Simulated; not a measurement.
# Sb2Os2, PBE: a self-consistent calculation at fixed positions

Program: an electronic-structure code (development build), plane waves with its own PAW datasets. The cell is a known structure type with other elements put in, then strained and with its atoms displaced. It was generated, and needn't be a real material.

## Input

Lengths are in Å, energies in eV and positions fractional. Keys for the starting density, mixing and convergence are left out.

```yaml
crystal:
  lattice:
    - [3.930534, -0.051051, 0.033696]
    - [-2.009478, 3.407936, 0.038541]
    - [0.046971, 0.089153, 5.479069]
  atoms:
    - { symbol: Sb, position: [0.364717, 0.681018, 0.241421] }
    - { symbol: Sb, position: [0.662246, 0.308708, 0.757558] }
    - { symbol: Os, position: [0.957123, 0.978615, 0.019343] }
    - { symbol: Os, position: [0.025836, 0.026715, 0.511998] }
kpoints:
  mp_grid: { grid: [5, 5, 4], shift: [0.0, 0.5, 0.0] }
magnetization:
  spin_polarized: false
scf:
  occupations: { method: cold, width: 0.018 }
  lower_state_search: "off"
hamiltonian:
  pseudopotentials: { kind: paw }
  xc: pbe
basis:
  ecutwfc: 420
```

## Result

- Free energy: -35735.2702 eV per cell, -8933.8176 eV per atom (its zero depends on the PAW datasets)
- Energy extrapolated to zero smearing: -35735.2702 eV per cell
- Valence electrons: 62
- k-points at the start of the run: 51
- Spin: not polarised

Electrons near each atom are the smooth valence density's integral over a sphere (radii in Å: Sb 1.40, Os 1.40). The spheres may overlap, only waves up to 11 Å⁻¹ are summed, and the values aren't ionic charges.

| Atom | Electrons |
|---|---|
| Sb 1 | 13.63 |
| Sb 2 | 13.48 |
| Os 3 | 15.36 |
| Os 4 | 15.16 |

Long-wave Fourier components of the smooth valence density, as its integral over the cell times exp(-iG·r), in electrons:

| h k l | d, Å | Re | Im |
|---|---|---|---|
| 0 0 1 | 5.476 | 1.20 | -0.62 |
| 1 -1 0 | 3.437 | 10.7 | 2.66 |
| 0 1 0 | 3.380 | 12.6 | -0.58 |
| 1 0 0 | 3.359 | 8.36 | 2.08 |
| 0 1 1 | 2.920 | 15.8 | 2.87 |
| 1 -1 -1 | 2.913 | -15.4 | 3.42 |
| 1 -1 1 | 2.909 | 14.3 | -0.87 |
| 1 0 1 | 2.904 | -14.1 | 4.63 |
| 0 1 -1 | 2.835 | -16.0 | 2.58 |
| 1 0 -1 | 2.824 | 12.3 | 2.95 |
| 0 0 2 | 2.738 | -0.04 | -3.41 |
| 0 1 2 | 2.163 | 17.7 | -2.31 |
| 1 0 2 | 2.156 | 17.9 | -2.08 |
| 1 -1 -2 | 2.143 | 16.3 | 2.44 |

This state isn't known to be the ground state.
